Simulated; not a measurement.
# Ga2Te4Sn, a composed functional: a self-consistent calculation at fixed positions

Program: an electronic-structure code (development build), plane waves with its own PAW datasets. The cell is a known structure type with other elements put in, at an estimated volume. It was generated, and needn't be a real material.

## Input

Lengths are in Å, energies in eV and positions fractional. Keys for the starting density, mixing and convergence are left out.

```yaml
crystal:
  lattice:
    - [4.131746, 0.0, 0.0]
    - [-2.065873, 3.578198, 0.0]
    - [-2.065873, 1.192733, 13.325122]
  atoms:
    - { symbol: Ga, position: [0.432, 0.568, 0.296] }
    - { symbol: Ga, position: [0.568, 0.432, 0.704] }
    - { symbol: Te, position: [0.146, 0.854, 0.438] }
    - { symbol: Te, position: [0.854, 0.146, 0.562] }
    - { symbol: Sn, position: [0.0, 0.0, 0.0] }
    - { symbol: Te, position: [0.284, 0.716, 0.852] }
    - { symbol: Te, position: [0.716, 0.284, 0.148] }
kpoints:
  mp_grid: { grid: [3, 3, 1], shift: [0, 0, 0] }
magnetization:
  spin_polarized: false
scf:
  occupations: { method: fermi_dirac }
hamiltonian:
  pseudopotentials: { kind: paw }
  xc: { exchange: pbesol, correlation: pbesol, exx: { coeff: 0.259 } }
basis:
  ecutwfc: 420
```

## Result

The hybrid ran on the mesh above. Its free energy and density were then corrected to a 5×5×2 mesh, by adding the change that a PBEsol run showed between the two meshes.

- Free energy: -41197.7481 eV per cell, -5885.3926 eV per atom (its zero depends on the PAW datasets)
- Valence electrons: 104
- k-points at the start of the run: 4
- Spin: not polarised

Electrons near each atom are the smooth valence density's integral over a sphere (radii in Å: Ga 1.40, Te 1.40, Sn 1.40). The spheres may overlap, only waves up to 11 Å⁻¹ are summed, and the values aren't ionic charges.

| Atom | Electrons |
|---|---|
| Ga 1 | 11.63 |
| Ga 2 | 11.63 |
| Te 3 | 14.11 |
| Te 4 | 14.11 |
| Sn 5 | 12.06 |
| Te 6 | 14.08 |
| Te 7 | 14.08 |

Long-wave Fourier components of the smooth valence density, as its integral over the cell times exp(-iG·r), in electrons:

| h k l | d, Å | Re | Im |
|---|---|---|---|
| 0 0 1 | 13.325 | -3.83 | 0.00 |
| 0 0 2 | 6.663 | 4.31 | 0.00 |
| 0 0 3 | 4.442 | -5.60 | 0.00 |
| 0 1 0 | 3.564 | -0.18 | 0.00 |
| 1 0 0 | 3.564 | -0.18 | 0.00 |
| 1 -1 -1 | 3.564 | -0.20 | 0.00 |
| 0 1 1 | 3.522 | -2.84 | 0.00 |
| 1 0 -1 | 3.522 | -2.84 | 0.00 |
| 1 -1 0 | 3.522 | -2.91 | 0.00 |
| 0 1 -1 | 3.369 | 1.99 | 0.00 |
| 1 0 1 | 3.369 | 1.99 | 0.00 |
| 1 -1 -2 | 3.369 | 2.05 | 0.00 |
| 0 0 4 | 3.331 | -0.64 | 0.00 |
| 0 1 2 | 3.266 | -1.44 | 0.00 |

This state isn't known to be the ground state.
